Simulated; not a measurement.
# BaRh, r2SCAN: a self-consistent calculation at fixed positions

Program: an electronic-structure code (development build), plane waves with its own PAW datasets. The cell is a known structure type with other elements put in, then strained and with its atoms displaced. It was generated, and needn't be a real material.

## Input

Lengths are in Å, energies in eV and positions fractional. Keys for the starting density, mixing and convergence are left out.

```yaml
crystal:
  lattice:
    - [3.637915, -0.048106, -0.113589]
    - [-0.048106, 3.606738, 0.089314]
    - [-0.113589, 0.089314, 3.546647]
  atoms:
    - { symbol: Ba, position: [0.976504, 0.021132, 0.019468] }
    - { symbol: Rh, position: [0.49421, 0.472479, 0.519655] }
kpoints:
  mp_grid: { grid: [5, 5, 5], shift: [0.5, 0.0, 0.5] }
magnetization:
  spin_polarized: false
scf:
  occupations: { method: fermi_dirac }
  lower_state_search: "off"
hamiltonian:
  pseudopotentials: { kind: paw }
  xc: r2scan
basis:
  ecutwfc: 500
```

## Result

- Free energy: -12379.3829 eV per cell, -6189.6915 eV per atom (its zero depends on the PAW datasets)
- Energy extrapolated to zero smearing: -12379.3610 eV per cell
- Valence electrons: 27
- k-points at the start of the run: 63
- Spin: not polarised

Electrons near each atom are the smooth valence density's integral over a sphere (radii in Å: Ba 1.40, Rh 1.40). The spheres may overlap, only waves up to 11 Å⁻¹ are summed, and the values aren't ionic charges.

| Atom | Electrons |
|---|---|
| Ba 1 | 7.56 |
| Rh 2 | 16.25 |

Long-wave Fourier components of the smooth valence density, as its integral over the cell times exp(-iG·r), in electrons:

| h k l | d, Å | Re | Im |
|---|---|---|---|
| 1 0 0 | 3.632 | -7.82 | 0.23 |
| 0 1 0 | 3.603 | -7.61 | -2.73 |
| 0 0 1 | 3.538 | -7.69 | 0.96 |
| 1 0 -1 | 2.617 | 11.8 | 2.19 |
| 1 -1 0 | 2.589 | 11.6 | -0.62 |
| 0 1 1 | 2.588 | 11.8 | -0.14 |
| 1 1 0 | 2.527 | 11.2 | 1.94 |
| 0 1 -1 | 2.465 | 10.6 | 2.59 |
| 1 0 1 | 2.459 | 11.0 | -0.73 |
| 1 -1 -1 | 2.173 | -6.25 | 0.67 |
| 1 1 -1 | 2.065 | -5.49 | -2.14 |
| 1 1 1 | 2.048 | -5.81 | -0.72 |
| 1 -1 1 | 2.015 | -5.52 | 1.91 |
| 2 0 0 | 1.816 | 6.06 | 0.54 |

This state isn't known to be the ground state.
